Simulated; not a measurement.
# Rh2Sr2, PBE: a self-consistent calculation at fixed positions

Program: an electronic-structure code (development build), plane waves with its own PAW datasets. The cell is a known structure type with other elements put in, then strained and with its atoms displaced. It was generated, and needn't be a real material.

## Input

Lengths are in Å, energies in eV and positions fractional. Keys for the starting density, mixing and convergence are left out.

```yaml
crystal:
  lattice:
    - [2.489016, 4.330257, 0.049836]
    - [-2.355699, 4.253287, -0.051242]
    - [0.108334, -0.00087, 5.35588]
  atoms:
    - { symbol: Rh, position: [0.974121, 0.952548, 0.010979] }
    - { symbol: Rh, position: [0.050665, 0.92617, 0.468613] }
    - { symbol: Sr, position: [0.297114, 0.278383, 0.23453] }
    - { symbol: Sr, position: [0.648328, 0.683576, 0.71424] }
kpoints:
  mp_grid: { grid: [4, 4, 4], shift: [0.0, 0.0, 0.5] }
magnetization:
  spin_polarized: false
scf:
  occupations: { method: methfessel_paxton, width: 0.1664 }
  lower_state_search: "off"
hamiltonian:
  pseudopotentials: { kind: paw }
  xc: pbe
basis:
  ecutwfc: 420
```

## Result

- Free energy: -19894.0719 eV per cell, -4973.5180 eV per atom (its zero depends on the PAW datasets)
- Energy extrapolated to zero smearing: -19894.0671 eV per cell
- Valence electrons: 54
- k-points at the start of the run: 32
- Spin: not polarised

Electrons near each atom are the smooth valence density's integral over a sphere (radii in Å: Rh 1.40, Sr 1.40). The spheres may overlap, only waves up to 11 Å⁻¹ are summed, and the values aren't ionic charges.

| Atom | Electrons |
|---|---|
| Rh 1 | 16.17 |
| Rh 2 | 16.23 |
| Sr 3 | 8.15 |
| Sr 4 | 8.10 |

Long-wave Fourier components of the smooth valence density, as its integral over the cell times exp(-iG·r), in electrons:

| h k l | d, Å | Re | Im |
|---|---|---|---|
| 0 0 1 | 5.353 | -0.68 | -4.05 |
| 1 1 0 | 4.290 | 16.5 | 5.30 |
| 1 0 0 | 4.273 | 20.3 | -3.06 |
| 0 1 0 | 4.160 | 20.9 | 9.42 |
| 1 0 1 | 3.399 | -8.64 | -0.40 |
| 1 1 -1 | 3.350 | -8.30 | 5.68 |
| 1 1 1 | 3.345 | 6.69 | 3.92 |
| 0 1 -1 | 3.343 | 9.76 | 0.71 |
| 1 0 -1 | 3.283 | 10.6 | 8.45 |
| 0 1 1 | 3.229 | -6.95 | -7.04 |
| 0 0 2 | 2.676 | 11.0 | -0.14 |
| 2 1 0 | 2.497 | 21.9 | 6.64 |
| 1 2 0 | 2.429 | 18.8 | 13.2 |
| 1 -1 0 | 2.420 | 21.3 | -6.87 |

This state isn't known to be the ground state.
